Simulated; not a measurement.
# Ge2Ir2Y2, PBE: a self-consistent calculation at fixed positions

Program: an electronic-structure code (development build), plane waves with its own PAW datasets. The cell is a known structure type with other elements put in, at an estimated volume. It was generated, and needn't be a real material.

## Input

Lengths are in Å, energies in eV and positions fractional. Keys for the starting density, mixing and convergence are left out.

```yaml
crystal:
  lattice:
    - [2.178926, 3.774008, 0.0]
    - [-2.178926, 3.774008, 0.0]
    - [0.0, 0.0, 7.222176]
  atoms:
    - { symbol: Ge, position: [0.3333, 0.3334, 0.825] }
    - { symbol: Ge, position: [0.6666, 0.6667, 0.325] }
    - { symbol: Ir, position: [0.3333, 0.3334, 0.25] }
    - { symbol: Ir, position: [0.6666, 0.6667, 0.75] }
    - { symbol: "Y", position: [0.0, 0.0, 0.0341] }
    - { symbol: "Y", position: [0.0, 0.0, 0.5341] }
kpoints:
  mp_grid: { grid: [5, 5, 3], shift: [0.0, 0.0, 0.0] }
magnetization:
  spin_polarized: false
scf:
  occupations: { method: fermi_dirac, width: 0.0985 }
  lower_state_search: "off"
hamiltonian:
  pseudopotentials: { kind: paw }
  xc: pbe
basis:
  ecutwfc: 420
```

## Result

- Free energy: -40162.6401 eV per cell, -6693.7733 eV per atom (its zero depends on the PAW datasets)
- Energy extrapolated to zero smearing: -40162.5638 eV per cell
- Valence electrons: 84
- k-points at the start of the run: 24
- Spin: not polarised

Electrons near each atom are the smooth valence density's integral over a sphere (radii in Å: Ge 1.40, Ir 1.40, Y 1.40). The spheres may overlap, only waves up to 11 Å⁻¹ are summed, and the values aren't ionic charges.

| Atom | Electrons |
|---|---|
| Ge 1 | 13.16 |
| Ge 2 | 13.16 |
| Ir 3 | 16.03 |
| Ir 4 | 16.03 |
| Y 5 | 8.93 |
| Y 6 | 8.93 |

Long-wave Fourier components of the smooth valence density, as the integral over the cell of the density times exp(-iG·r), in electrons:

| h k l | d, Å | Re | Im |
|---|---|---|---|
| 0 1 0 | 3.774 | -9.70 | 0.01 |
| 1 0 0 | 3.774 | -9.70 | -0.01 |
| 1 1 0 | 3.774 | -9.68 | 0.00 |
| 0 0 2 | 3.611 | -24.3 | 11.9 |
| 0 1 1 | 3.345 | -3.29 | -8.08 |
| 0 1 -1 | 3.345 | 3.28 | -8.08 |
| 1 0 1 | 3.345 | -3.28 | -8.08 |
| 1 0 -1 | 3.345 | 3.29 | -8.08 |
| 1 1 1 | 3.345 | 3.28 | 8.08 |
| 1 1 -1 | 3.345 | -3.28 | 8.08 |
| 0 1 2 | 2.609 | 21.7 | -10.8 |
| 0 1 -2 | 2.609 | 21.7 | 10.8 |
| 1 0 2 | 2.609 | 21.7 | -10.8 |
| 1 0 -2 | 2.609 | 21.7 | 10.8 |

This state isn't known to be the ground state.
